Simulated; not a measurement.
# SrCoO3, r2SCAN: a self-consistent calculation at fixed positions

Program: an electronic-structure code (development build), plane waves with its own PAW datasets. The cell is disordered. It was generated, and needn't be a real material.

## Input

Lengths are in Å, energies in eV and positions fractional. Keys for the starting density, mixing and convergence are left out.

```yaml
crystal:
  lattice:
    - [4.665839, -0.629483, 0.309281]
    - [0.440191, 4.073482, -1.419616]
    - [-0.097544, 0.715117, 3.044407]
  atoms:
    - { symbol: Sr, position: [0.247988, 0.521898, 0.194556] }
    - { symbol: Co, position: [0.655962, 0.040015, 0.162034] }
    - { symbol: O, position: [0.932656, 0.820318, 0.723826] }
    - { symbol: O, position: [0.753406, 0.503049, 0.879811] }
    - { symbol: O, position: [0.263056, 0.99094, 0.783757] }
kpoints:
  mp_grid: { grid: [4, 4, 6], shift: [0.5, 0.5, 0.5] }
magnetization:
  spin_polarized: false
scf:
  occupations: { method: fermi_dirac }
  lower_state_search: "off"
hamiltonian:
  pseudopotentials: { kind: paw }
  xc: r2scan
basis:
  ecutwfc: 500
```

## Result

- Free energy: -10386.5248 eV per cell, -2077.3050 eV per atom (its zero depends on the PAW datasets)
- Energy extrapolated to zero smearing: -10386.4457 eV per cell
- Valence electrons: 45
- k-points at the start of the run: 48
- Spin: not polarised

Electrons near each atom are the smooth valence density's integral over a sphere (radii in Å: Sr 1.40, Co 1.39, O 0.95). The spheres may overlap, only waves up to 11 Å⁻¹ are summed, and the values aren't ionic charges.

| Atom | Electrons |
|---|---|
| Sr 1 | 8.15 |
| Co 2 | 16.15 |
| O 3 | 5.53 |
| O 4 | 5.52 |
| O 5 | 5.59 |

Long-wave Fourier components of the smooth valence density, as the integral over the cell of the density times exp(-iG·r), in electrons:

| h k l | d, Å | Re | Im |
|---|---|---|---|
| 1 0 0 | 4.713 | -3.69 | 7.54 |
| 0 1 0 | 4.307 | 9.70 | 2.34 |
| 1 -1 0 | 3.255 | -7.74 | 1.39 |
| 0 0 1 | 3.111 | 12.0 | -3.54 |
| 1 1 0 | 3.108 | -3.84 | 12.1 |
| 0 1 -1 | 2.660 | 7.97 | 1.20 |
| 1 0 -1 | 2.599 | -8.21 | -3.10 |
| 1 0 1 | 2.593 | 0.19 | 14.1 |
| 0 1 1 | 2.403 | -2.95 | -5.14 |
| 2 0 0 | 2.357 | -12.3 | -6.69 |
| 1 -1 1 | 2.344 | 12.3 | 11.4 |
| 1 1 -1 | 2.291 | -15.8 | -0.13 |
| 1 -1 -1 | 2.165 | -20.5 | -6.97 |
| 0 2 0 | 2.153 | 16.1 | -2.87 |

This state isn't known to be the ground state. Spin polarisation was switched off, and a magnetic state may lie much lower.
